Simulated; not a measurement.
# SrB6, PBE: a self-consistent calculation at fixed positions

Program: an electronic-structure code (development build), plane waves with its own PAW datasets. The cell is strained, with displaced atoms. It was generated, and needn't be a real material.

## Input

Lengths are in Å, energies in eV and positions fractional. Keys for the starting density, mixing and convergence are left out.

```yaml
crystal:
  lattice:
    - [4.090877, 0.043365, 0.100897]
    - [0.043365, 4.243923, -0.080592]
    - [0.100897, -0.080592, 4.081571]
  atoms:
    - { symbol: Sr, position: [0.003512, 0.995465, 0.994957] }
    - { symbol: B, position: [0.516366, 0.505923, 0.214934] }
    - { symbol: B, position: [0.497542, 0.500274, 0.786836] }
    - { symbol: B, position: [0.206124, 0.494819, 0.496274] }
    - { symbol: B, position: [0.791757, 0.488664, 0.479744] }
    - { symbol: B, position: [0.506554, 0.214505, 0.509898] }
    - { symbol: B, position: [0.489532, 0.794712, 0.497283] }
kpoints:
  mp_grid: { grid: [5, 4, 5], shift: [0.0, 0.0, 0.0] }
magnetization:
  spin_polarized: false
scf:
  occupations: { method: fermi_dirac }
  lower_state_search: "off"
hamiltonian:
  pseudopotentials: { kind: paw }
  xc: pbe
basis:
  ecutwfc: 420
```

## Result

- Free energy: -4482.1750 eV per cell, -640.3107 eV per atom (its zero depends on the PAW datasets)
- Energy extrapolated to zero smearing: -4482.1713 eV per cell
- Valence electrons: 28
- k-points at the start of the run: 51
- Spin: not polarised

Electrons near each atom are the smooth valence density's integral over a sphere (radii in Å: Sr 1.40, B 1.15). The spheres may overlap, only waves up to 11 Å⁻¹ are summed, and the values aren't ionic charges.

| Atom | Electrons |
|---|---|
| Sr 1 | 8.07 |
| B 2 | 3.82 |
| B 3 | 3.71 |
| B 4 | 3.71 |
| B 5 | 3.81 |
| B 6 | 3.71 |
| B 7 | 3.57 |

Long-wave Fourier components of the smooth valence density, as its integral over the cell times exp(-iG·r), in electrons:

| h k l | d, Å | Re | Im |
|---|---|---|---|
| 0 1 0 | 4.241 | -0.96 | 0.01 |
| 1 0 0 | 4.086 | -0.80 | 0.00 |
| 0 0 1 | 4.075 | -0.94 | -0.03 |
| 0 1 -1 | 2.998 | 6.01 | -0.07 |
| 1 1 0 | 2.976 | 6.17 | -0.20 |
| 1 0 1 | 2.961 | 6.28 | -0.02 |
| 1 -1 0 | 2.910 | 5.60 | -0.31 |
| 0 1 1 | 2.882 | 5.93 | 0.70 |
| 1 0 -1 | 2.816 | 5.28 | -0.05 |
| 1 -1 1 | 2.442 | 5.07 | -0.04 |
| 1 1 1 | 2.413 | 4.40 | 0.13 |
| 1 1 -1 | 2.393 | 5.02 | -0.12 |
| 1 -1 -1 | 2.301 | 4.61 | -0.27 |
| 0 2 0 | 2.120 | 4.12 | 0.32 |

This state isn't known to be the ground state.
